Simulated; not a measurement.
# Rb2F2O4SSe, a composed functional: a self-consistent calculation at fixed positions

Program: an electronic-structure code (development build), plane waves with its own PAW datasets. The cell is a crystal's, with a point defect. It was generated, and needn't be a real material.

## Input

Lengths are in Å, energies in eV and positions fractional. Keys for the starting density, mixing and convergence are left out.

```yaml
crystal:
  lattice:
    - [7.389059, 0.018866, 0.000549]
    - [0.015433, 6.046357, -0.008445]
    - [-1.469195, -0.010409, 4.748165]
  atoms:
    - { symbol: Rb, position: [0.274978, 0.242273, 0.13348] }
    - { symbol: Rb, position: [0.722662, 0.738516, 0.836383] }
    - { symbol: F, position: [0.923741, 0.244784, 0.768929] }
    - { symbol: F, position: [0.119631, 0.738279, 0.24687] }
    - { symbol: O, position: [0.678995, 0.039868, 0.328165] }
    - { symbol: O, position: [0.297463, 0.546091, 0.647514] }
    - { symbol: O, position: [0.297219, 0.968353, 0.66787] }
    - { symbol: O, position: [0.673241, 0.472372, 0.313857] }
    - { symbol: S, position: [0.831294, 0.210187, 0.447688] }
    - { symbol: Se, position: [0.148635, 0.750048, 0.55393] }
kpoints:
  mp_grid: { grid: [2, 2, 2], shift: [0, 0, 0] }
magnetization:
  spin_polarized: false
scf:
  occupations: { method: fermi_dirac }
hamiltonian:
  pseudopotentials: { kind: paw }
  xc: { exchange: pbe, correlation: pbe, exx: { coeff: 0.308 } }
basis:
  ecutwfc: 420
```

## Result

The hybrid ran on the mesh above. Its free energy and density were then corrected to a 3×3×4 mesh, by adding the change that a PBE run showed between the two meshes.

- Free energy: -16794.5882 eV per cell, -1679.4588 eV per atom (its zero depends on the PAW datasets)
- Valence electrons: 78
- k-points at the start of the run: 8
- Spin: not polarised

Electrons near each atom are the smooth valence density's integral over a sphere (radii in Å: Rb 1.40, F 0.96, O 0.95, S 1.32, Se 1.40). The spheres may overlap, only waves up to 11 Å⁻¹ are summed, and the values aren't ionic charges.

| Atom | Electrons |
|---|---|
| Rb 1 | 7.45 |
| Rb 2 | 7.45 |
| F 3 | 6.87 |
| F 4 | 7.11 |
| O 5 | 5.82 |
| O 6 | 5.84 |
| O 7 | 5.74 |
| O 8 | 5.46 |
| S 9 | 7.12 |
| Se 10 | 18.39 |

Long-wave Fourier components of the smooth valence density, as its integral over the cell times exp(-iG·r), in electrons:

| h k l | d, Å | Re | Im |
|---|---|---|---|
| 1 0 0 | 7.059 | 10.6 | -9.70 |
| 0 1 0 | 6.046 | 0.60 | 9.89 |
| 0 0 1 | 4.748 | -18.6 | 3.08 |
| 1 0 -1 | 4.623 | -11.1 | 3.10 |
| 1 1 0 | 4.601 | 13.6 | 5.28 |
| 1 -1 0 | 4.583 | -12.4 | -4.81 |
| 0 1 -1 | 3.739 | 5.10 | -10.8 |
| 0 1 1 | 3.729 | -6.36 | -9.60 |
| 1 1 -1 | 3.682 | -29.7 | -8.12 |
| 1 -1 -1 | 3.663 | 27.2 | 4.59 |
| 2 0 0 | 3.530 | -24.7 | -12.0 |
| 1 0 1 | 3.491 | 0.73 | 11.3 |
| 2 0 -1 | 3.345 | 20.9 | 8.60 |
| 2 1 0 | 3.054 | 21.6 | -3.81 |

This state isn't known to be the ground state.
